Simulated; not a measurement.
# Rh4Si4, r2SCAN: a self-consistent calculation at fixed positions

Program: an electronic-structure code (development build), plane waves with its own PAW datasets. The cell is a known structure type with other elements put in, at an estimated volume. It was generated, and needn't be a real material.

## Input

Lengths are in Å, energies in eV and positions fractional. Keys for the starting density, mixing and convergence are left out.

```yaml
crystal:
  lattice:
    - [5.878861, 0.0, 0.0]
    - [0.0, 5.54488, 0.0]
    - [0.0, 0.0, 3.570724]
  atoms:
    - { symbol: Rh, position: [0.195, 0.01, 0.25] }
    - { symbol: Rh, position: [0.805, 0.99, 0.75] }
    - { symbol: Rh, position: [0.695, 0.49, 0.75] }
    - { symbol: Rh, position: [0.305, 0.51, 0.25] }
    - { symbol: Si, position: [0.59, 0.195, 0.25] }
    - { symbol: Si, position: [0.41, 0.805, 0.75] }
    - { symbol: Si, position: [0.09, 0.305, 0.75] }
    - { symbol: Si, position: [0.91, 0.695, 0.25] }
kpoints:
  mp_grid: { grid: [3, 3, 5], shift: [0.0, 0.0, 0.0] }
magnetization:
  spin_polarized: true
  magnetic_field: -28.03
scf:
  occupations: { method: fermi_dirac }
hamiltonian:
  pseudopotentials: { kind: paw }
  xc: r2scan
basis:
  ecutwfc: 500
```

## Result

- Free energy: -28223.2467 eV per cell, -3527.9058 eV per atom (its zero depends on the PAW datasets)
- Energy extrapolated to zero smearing: -28223.1584 eV per cell
- Valence electrons: 84
- k-points at the start of the run: 12
- Spin: collinear, with every site's spin moment under 0.01 μB

Electrons near each atom are the smooth valence density's integral over a sphere (radii in Å: Rh 1.40, Si 1.40). The spheres may overlap, only waves up to 11 Å⁻¹ are summed, and the values aren't ionic charges.

| Atom | Electrons |
|---|---|
| Rh 1 | 16.61 |
| Rh 2 | 16.61 |
| Rh 3 | 16.61 |
| Rh 4 | 16.61 |
| Si 5 | 3.62 |
| Si 6 | 3.62 |
| Si 7 | 3.62 |
| Si 8 | 3.62 |

Long-wave Fourier components of the smooth valence density, as its integral over the cell times exp(-iG·r), in electrons:

| h k l | d, Å | Re | Im |
|---|---|---|---|
| 1 1 0 | 4.034 | 15.4 | 0.00 |
| 1 -1 0 | 4.034 | 15.4 | 0.00 |
| 1 0 1 | 3.052 | -38.6 | 0.00 |
| 1 0 -1 | 3.052 | 38.6 | 0.00 |
| 2 0 0 | 2.939 | -30.9 | 0.00 |
| 0 2 0 | 2.772 | 37.2 | 0.00 |
| 1 1 1 | 2.674 | 1.35 | 0.00 |
| 1 1 -1 | 2.674 | -1.35 | 0.00 |
| 1 -1 1 | 2.674 | -1.35 | 0.00 |
| 1 -1 -1 | 2.674 | 1.35 | 0.00 |
| 2 1 0 | 2.597 | -3.47 | 0.00 |
| 2 -1 0 | 2.597 | 3.47 | 0.00 |
| 1 2 0 | 2.508 | -3.52 | 0.00 |
| 1 -2 0 | 2.508 | 3.52 | 0.00 |

This state isn't known to be the ground state.
